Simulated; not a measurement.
# SnLi8O6, PBE: a self-consistent calculation at fixed positions

Program: an electronic-structure code (development build), plane waves with its own PAW datasets. The cell is a slab in vacuum. It was generated, and needn't be a real material.

## Input

Lengths are in Å, energies in eV and positions fractional. Keys for the starting density, mixing and convergence are left out.

```yaml
crystal:
  lattice:
    - [6.091338, 0.0, 0.0]
    - [-2.544935, -8.744858, 0.0]
    - [0.0, 0.0, 15.39683]
  atoms:
    - { symbol: Sn, position: [0.014252, 0.902191, 0.02832] }
    - { symbol: Li, position: [0.716907, 0.028924, 0.023019] }
    - { symbol: Li, position: [0.695766, 0.35234, 0.031152] }
    - { symbol: Li, position: [0.713413, 0.698366, 0.035792] }
    - { symbol: Li, position: [0.374554, 0.796281, 0.028359] }
    - { symbol: Li, position: [0.348181, 0.443334, 0.027277] }
    - { symbol: Li, position: [0.383014, 0.14663, 0.035369] }
    - { symbol: Li, position: [0.053428, 0.245358, 0.022505] }
    - { symbol: Li, position: [0.051221, 0.583606, 0.034888] }
    - { symbol: O, position: [0.901541, 0.384581, 0.135866] }
    - { symbol: O, position: [0.907361, 0.043889, 0.109046] }
    - { symbol: O, position: [0.891305, 0.731028, 0.128706] }
    - { symbol: O, position: [0.356251, 0.970234, 0.089642] }
    - { symbol: O, position: [0.378884, 0.318141, 0.106676] }
    - { symbol: O, position: [0.369737, 0.615709, 0.103876] }
kpoints:
  mp_grid: { grid: [3, 2, 1], shift: [0.5, 0.0, 0.0] }
magnetization:
  spin_polarized: false
scf:
  occupations: { method: fermi_dirac }
  lower_state_search: "off"
hamiltonian:
  pseudopotentials: { kind: paw }
  xc: pbe
basis:
  ecutwfc: 420
```

## Result

- Free energy: -11054.8633 eV per cell, -736.9909 eV per atom (its zero depends on the PAW datasets)
- Energy extrapolated to zero smearing: -11054.6597 eV per cell
- Valence electrons: 74
- k-points at the start of the run: 4
- Spin: not polarised

Electrons near each atom are the smooth valence density's integral over a sphere (radii in Å: Sn 1.40, Li 1.40, O 0.95). The spheres may overlap, only waves up to 11 Å⁻¹ are summed, and the values aren't ionic charges.

| Atom | Electrons |
|---|---|
| Sn 1 | 12.53 |
| Li 2 | 3.55 |
| Li 3 | 2.85 |
| Li 4 | 3.63 |
| Li 5 | 3.29 |
| Li 6 | 3.81 |
| Li 7 | 3.69 |
| Li 8 | 2.68 |
| Li 9 | 2.72 |
| O 10 | 5.22 |
| O 11 | 5.51 |
| O 12 | 5.41 |
| O 13 | 5.51 |
| O 14 | 5.40 |
| O 15 | 5.36 |

Long-wave Fourier components of the smooth valence density, as the integral over the cell of the density times exp(-iG·r), in electrons:

| h k l | d, Å | Re | Im |
|---|---|---|---|
| 0 0 1 | 15.397 | 62.9 | -30.5 |
| 0 1 0 | 8.745 | 7.88 | 5.57 |
| 0 0 2 | 7.698 | 36.3 | -46.5 |
| 0 1 1 | 7.604 | 9.52 | 5.51 |
| 0 1 -1 | 7.604 | 7.63 | 5.27 |
| 1 0 0 | 5.849 | 11.7 | -3.59 |
| 0 1 2 | 5.778 | 11.5 | 3.47 |
| 0 1 -2 | 5.778 | 7.86 | 6.22 |
| 1 -1 0 | 5.645 | 9.97 | -5.75 |
| 1 0 1 | 5.468 | 9.06 | -8.31 |
| 1 0 -1 | 5.468 | 10.1 | 0.21 |
| 1 -1 1 | 5.300 | 7.92 | -7.91 |
| 1 -1 -1 | 5.300 | 10.7 | -2.69 |
| 0 0 3 | 5.132 | 8.79 | -43.1 |

This state isn't known to be the ground state.
